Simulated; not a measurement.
# GeKTa3, a composed functional with spin-orbit coupling: a self-consistent calculation at fixed positions

Program: an electronic-structure code (development build), plane waves with its own PAW datasets. The cell is a known structure type with other elements put in, then strained and with its atoms displaced. It was generated, and needn't be a real material.

## Input

Lengths are in Å, energies in eV and positions fractional. Keys for the starting density, mixing and convergence are left out.

```yaml
crystal:
  lattice:
    - [4.940541, -0.008225, -0.016972]
    - [-0.008225, 4.772152, 0.14582]
    - [-0.016972, 0.14582, 4.699909]
  atoms:
    - { symbol: Ge, position: [0.002735, 0.011875, 0.994345] }
    - { symbol: K, position: [0.51025, 0.499768, 0.493898] }
    - { symbol: Ta, position: [0.49829, 0.011368, 0.009711] }
    - { symbol: Ta, position: [0.005005, 0.517472, 0.998805] }
    - { symbol: Ta, position: [0.981196, 0.011726, 0.5071] }
kpoints:
  mp_grid: { grid: [2, 2, 2], shift: [0, 0, 0] }
magnetization:
  noncollinear: true
  spin_orbit: true
scf:
  occupations: { method: fermi_dirac, width: 0.0839 }
hamiltonian:
  pseudopotentials: { kind: paw_fr }
  xc:
    exchange: hjs_pbesol
    correlation: pbesol
    exx: { coeff: 0.203, omega: 0.239 }
basis:
  ecutwfc: 420
```

## Result

The hybrid ran on the mesh above. Its free energy and density were then corrected to a 4×4×4 mesh, by adding the change that a PBEsol run showed between the two meshes.

- Free energy: -35300.9432 eV per cell, -7060.1886 eV per atom (its zero depends on the PAW datasets)
- Valence electrons: 62
- k-points at the start of the run: 8
- Spin: spinor wavefunctions, with every site's spin moment under 0.01 μB

Electrons near each atom are the smooth valence density's integral over a sphere (radii in Å: Ge 1.40, K 1.40, Ta 1.40). The spheres may overlap, only waves up to 11 Å⁻¹ are summed, and the values aren't ionic charges.

| Atom | Electrons |
|---|---|
| Ge 1 | 14.28 |
| K 2 | 8.01 |
| Ta 3 | 10.99 |
| Ta 4 | 11.09 |
| Ta 5 | 11.14 |

Long-wave Fourier components of the smooth valence density, as its integral over the cell times exp(-iG·r), in electrons:

| h k l | d, Å | Re | Im |
|---|---|---|---|
| 1 0 0 | 4.940 | 14.8 | 1.00 |
| 0 1 0 | 4.765 | 14.6 | -1.22 |
| 0 0 1 | 4.693 | 14.5 | 0.09 |
| 0 1 1 | 3.452 | 8.59 | 0.48 |
| 1 -1 0 | 3.435 | 8.59 | 0.49 |
| 1 1 0 | 3.425 | 8.74 | 0.55 |
| 1 0 -1 | 3.414 | 8.74 | -3.17 |
| 1 0 1 | 3.391 | 8.70 | -0.31 |
| 0 1 -1 | 3.245 | 8.60 | -0.36 |
| 1 -1 -1 | 2.839 | -13.2 | -2.02 |
| 1 1 1 | 2.820 | -13.2 | 1.11 |
| 1 1 -1 | 2.716 | -12.3 | -0.39 |
| 1 -1 1 | 2.709 | -12.2 | -0.46 |
| 2 0 0 | 2.470 | 27.4 | 0.15 |

This state isn't known to be the ground state.
